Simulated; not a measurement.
# Pb2Cs2Se6Zn2, PBE: a self-consistent calculation at fixed positions

Program: an electronic-structure code (development build), plane waves with its own PAW datasets. The cell is a known structure type with other elements put in, then strained and with its atoms displaced. It was generated, and needn't be a real material.

## Input

Lengths are in Å, energies in eV and positions fractional. Keys for the starting density, mixing and convergence are left out.

```yaml
crystal:
  lattice:
    - [4.36958, 0.057814, 0.03156]
    - [2.073326, -7.850515, -0.116382]
    - [-0.08319, -0.180693, -10.858291]
  atoms:
    - { symbol: Pb, position: [0.992872, 0.00633, 0.015792] }
    - { symbol: Pb, position: [0.98604, 0.016109, 0.467492] }
    - { symbol: Cs, position: [0.774128, 0.497356, 0.744964] }
    - { symbol: Cs, position: [0.240161, 0.493343, 0.248729] }
    - { symbol: Se, position: [0.422168, 0.253393, 0.95226] }
    - { symbol: Se, position: [0.621518, 0.75565, 0.462363] }
    - { symbol: Se, position: [0.642677, 0.773318, 0.043548] }
    - { symbol: Se, position: [0.352299, 0.268179, 0.551439] }
    - { symbol: Se, position: [0.017277, 0.900118, 0.737827] }
    - { symbol: Se, position: [0.915371, 0.110957, 0.22804] }
    - { symbol: Zn, position: [0.455968, 0.090292, 0.751297] }
    - { symbol: Zn, position: [0.577686, 0.92085, 0.239442] }
kpoints:
  mp_grid: { grid: [4, 3, 2], shift: [0.0, 0.5, 0.0] }
magnetization:
  spin_polarized: false
scf:
  occupations: { method: gaussian, width: 0.2436 }
  lower_state_search: "off"
hamiltonian:
  pseudopotentials: { kind: paw }
  xc: pbe
basis:
  ecutwfc: 420
```

## Result

- Free energy: -74613.5534 eV per cell, -6217.7961 eV per atom (its zero depends on the PAW datasets)
- Energy extrapolated to zero smearing: -74613.4892 eV per cell
- Valence electrons: 166
- k-points at the start of the run: 14
- Spin: not polarised

Electrons near each atom are the smooth valence density's integral over a sphere (radii in Å: Pb 1.40, Cs 1.40, Se 1.40, Zn 1.40). The spheres may overlap, only waves up to 11 Å⁻¹ are summed, and the values aren't ionic charges.

| Atom | Electrons |
|---|---|
| Pb 1 | 12.05 |
| Pb 2 | 11.90 |
| Cs 3 | 6.70 |
| Cs 4 | 6.69 |
| Se 5 | 14.97 |
| Se 6 | 14.87 |
| Se 7 | 15.02 |
| Se 8 | 14.95 |
| Se 9 | 14.92 |
| Se 10 | 15.22 |
| Zn 11 | 11.11 |
| Zn 12 | 11.22 |

Long-wave Fourier components of the smooth valence density, as its integral over the cell times exp(-iG·r), in electrons:

| h k l | d, Å | Re | Im |
|---|---|---|---|
| 0 0 1 | 10.853 | 1.74 | -2.05 |
| 0 1 0 | 7.874 | 53.7 | -3.78 |
| 0 1 1 | 6.476 | 13.7 | -5.93 |
| 0 1 -1 | 6.275 | -4.46 | 3.04 |
| 0 0 2 | 5.426 | 8.12 | -6.88 |
| 0 1 2 | 4.539 | -6.86 | -1.51 |
| 0 1 -2 | 4.401 | -7.53 | 4.56 |
| 1 0 0 | 4.239 | -10.2 | 11.0 |
| 1 1 0 | 4.180 | -12.6 | 11.9 |
| 1 0 -1 | 3.979 | -17.7 | 8.50 |
| 0 2 0 | 3.937 | -6.75 | 4.82 |
| 1 0 1 | 3.918 | 13.4 | 2.80 |
| 1 1 -1 | 3.907 | 13.9 | 8.03 |
| 1 1 1 | 3.894 | -10.1 | 1.12 |

This state isn't known to be the ground state.
